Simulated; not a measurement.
# Ge2Nd2Co5BLa, PBE: a self-consistent calculation at fixed positions

Program: an electronic-structure code (development build), plane waves with its own PAW datasets. The cell is a stack of two films. It was generated, and needn't be a real material.

## Input

Lengths are in Å, energies in eV and positions fractional. Keys for the starting density, mixing and convergence are left out.

```yaml
crystal:
  lattice:
    - [3.885859, 0.173288, -0.065205]
    - [0.173288, 4.190846, 0.041924]
    - [-0.18024, 0.115887, 11.182495]
  atoms:
    - { symbol: Ge, position: [0.946826, 0.574136, 0.193285] }
    - { symbol: Ge, position: [0.414566, 0.076003, 0.42293] }
    - { symbol: Nd, position: [0.930832, 0.551786, 0.494576] }
    - { symbol: Nd, position: [0.395418, 0.057805, 0.126748] }
    - { symbol: Co, position: [0.954449, 0.064765, 0.315089] }
    - { symbol: Co, position: [0.426787, 0.552556, 0.303183] }
    - { symbol: B, position: [0.98454, 0.346952, 0.889305] }
    - { symbol: Co, position: [0.976698, 0.864999, 0.886624] }
    - { symbol: Co, position: [0.973033, 0.362372, 0.709444] }
    - { symbol: Co, position: [0.476073, 0.336289, 0.881331] }
    - { symbol: La, position: [0.479723, 0.829749, 0.718943] }
kpoints:
  mp_grid: { grid: [5, 4, 2], shift: [0.0, 0.0, 0.5] }
magnetization:
  spin_polarized: false
scf:
  occupations: { method: fermi_dirac }
  lower_state_search: "off"
hamiltonian:
  pseudopotentials: { kind: paw }
  xc: pbe
basis:
  ecutwfc: 420
```

## Result

- Free energy: -55286.9447 eV per cell, -5026.0859 eV per atom (its zero depends on the PAW datasets)
- Energy extrapolated to zero smearing: -55286.3556 eV per cell
- Valence electrons: 155
- k-points at the start of the run: 20
- Spin: not polarised

Electrons near each atom are the smooth valence density's integral over a sphere (radii in Å: Ge 1.40, Nd 1.40, Co 1.39, B 1.15, La 1.40). The spheres may overlap, only waves up to 11 Å⁻¹ are summed, and the values aren't ionic charges.

| Atom | Electrons |
|---|---|
| Ge 1 | 13.42 |
| Ge 2 | 13.52 |
| Nd 3 | 11.81 |
| Nd 4 | 11.64 |
| Co 5 | 17.18 |
| Co 6 | 17.12 |
| B 7 | 3.11 |
| Co 8 | 16.78 |
| Co 9 | 16.94 |
| Co 10 | 17.05 |
| La 11 | 8.52 |

Long-wave Fourier components of the smooth valence density, as its integral over the cell times exp(-iG·r), in electrons:

| h k l | d, Å | Re | Im |
|---|---|---|---|
| 0 0 1 | 11.176 | -2.46 | -9.81 |
| 0 0 2 | 5.588 | -31.4 | 35.4 |
| 0 1 0 | 4.178 | -6.00 | -10.1 |
| 0 1 1 | 3.943 | 10.6 | -4.06 |
| 0 1 -1 | 3.885 | -3.51 | 7.47 |
| 1 0 0 | 3.874 | 12.9 | -4.19 |
| 0 0 3 | 3.725 | -4.61 | 9.63 |
| 1 0 -1 | 3.700 | 4.39 | -8.08 |
| 1 0 1 | 3.622 | -8.64 | 6.68 |
| 0 1 2 | 3.383 | 17.1 | 13.2 |
| 0 1 -2 | 3.311 | 7.74 | -9.89 |
| 1 0 -2 | 3.236 | -14.4 | 7.11 |
| 1 0 2 | 3.134 | -7.33 | -10.2 |
| 1 1 0 | 2.971 | -3.75 | 4.69 |

This state isn't known to be the ground state.
